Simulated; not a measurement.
# Na5SRuO2, r2SCANh: a self-consistent calculation at fixed positions

Program: an electronic-structure code (development build), plane waves with its own PAW datasets. The cell is a known structure type with other elements put in, at an estimated volume. It was generated, and needn't be a real material.

## Input

Lengths are in Å, energies in eV and positions fractional. Keys for the starting density, mixing and convergence are left out.

```yaml
crystal:
  lattice:
    - [4.621252, 0.0, 0.0]
    - [0.0, 4.621252, 0.0]
    - [0.0, 0.0, 8.096765]
  atoms:
    - { symbol: Na, position: [0.0, 0.0, 0.5] }
    - { symbol: S, position: [0.5, 0.5, 0.5] }
    - { symbol: Na, position: [0.0, 0.5, 0.2558] }
    - { symbol: Na, position: [0.5, 0.0, 0.2558] }
    - { symbol: Na, position: [0.0, 0.5, 0.7442] }
    - { symbol: Na, position: [0.5, 0.0, 0.7442] }
    - { symbol: Ru, position: [0.0, 0.0, 0.0] }
    - { symbol: O, position: [0.0, 0.0, 0.2187] }
    - { symbol: O, position: [0.0, 0.0, 0.7813] }
kpoints:
  mp_grid: { grid: [2, 2, 1], shift: [0, 0, 0] }
magnetization:
  spin_polarized: false
scf:
  occupations: { method: fermi_dirac }
hamiltonian:
  pseudopotentials: { kind: paw }
  xc: r2scanh
basis:
  ecutwfc: 500
```

## Result

The hybrid ran on the mesh above. Its free energy and density were then corrected to a 4×4×3 mesh, by adding the change that an r2SCAN run showed between the two meshes.

- Free energy: -15378.5031 eV per cell, -1708.7226 eV per atom (its zero depends on the PAW datasets)
- Valence electrons: 79
- k-points at the start of the run: 3
- Spin: not polarised

Electrons near each atom are the smooth valence density's integral over a sphere (radii in Å: Na 1.40, S 1.32, Ru 1.40, O 0.95). The spheres may overlap, only waves up to 11 Å⁻¹ are summed, and the values aren't ionic charges.

| Atom | Electrons |
|---|---|
| Na 1 | 8.36 |
| S 2 | 5.26 |
| Na 3 | 8.35 |
| Na 4 | 8.35 |
| Na 5 | 8.35 |
| Na 6 | 8.35 |
| Ru 7 | 15.92 |
| O 8 | 5.80 |
| O 9 | 5.80 |

Long-wave Fourier components of the smooth valence density, as its integral over the cell times exp(-iG·r), in electrons:

| h k l | d, Å | Re | Im |
|---|---|---|---|
| 0 0 1 | 8.097 | 2.07 | 0.00 |
| 0 1 0 | 4.621 | 26.7 | 0.00 |
| 1 0 0 | 4.621 | 26.7 | 0.00 |
| 0 0 2 | 4.048 | -15.5 | 0.00 |
| 0 1 1 | 4.013 | 10.5 | 0.00 |
| 0 1 -1 | 4.013 | 10.5 | 0.00 |
| 1 0 1 | 4.013 | 10.5 | 0.00 |
| 1 0 -1 | 4.013 | 10.5 | 0.00 |
| 1 1 0 | 3.268 | 2.12 | 0.00 |
| 1 -1 0 | 3.268 | 2.12 | 0.00 |
| 0 1 2 | 3.045 | 5.17 | 0.00 |
| 0 1 -2 | 3.045 | 5.17 | 0.00 |
| 1 0 2 | 3.045 | 5.17 | 0.00 |
| 1 0 -2 | 3.045 | 5.17 | 0.00 |

This state isn't known to be the ground state.
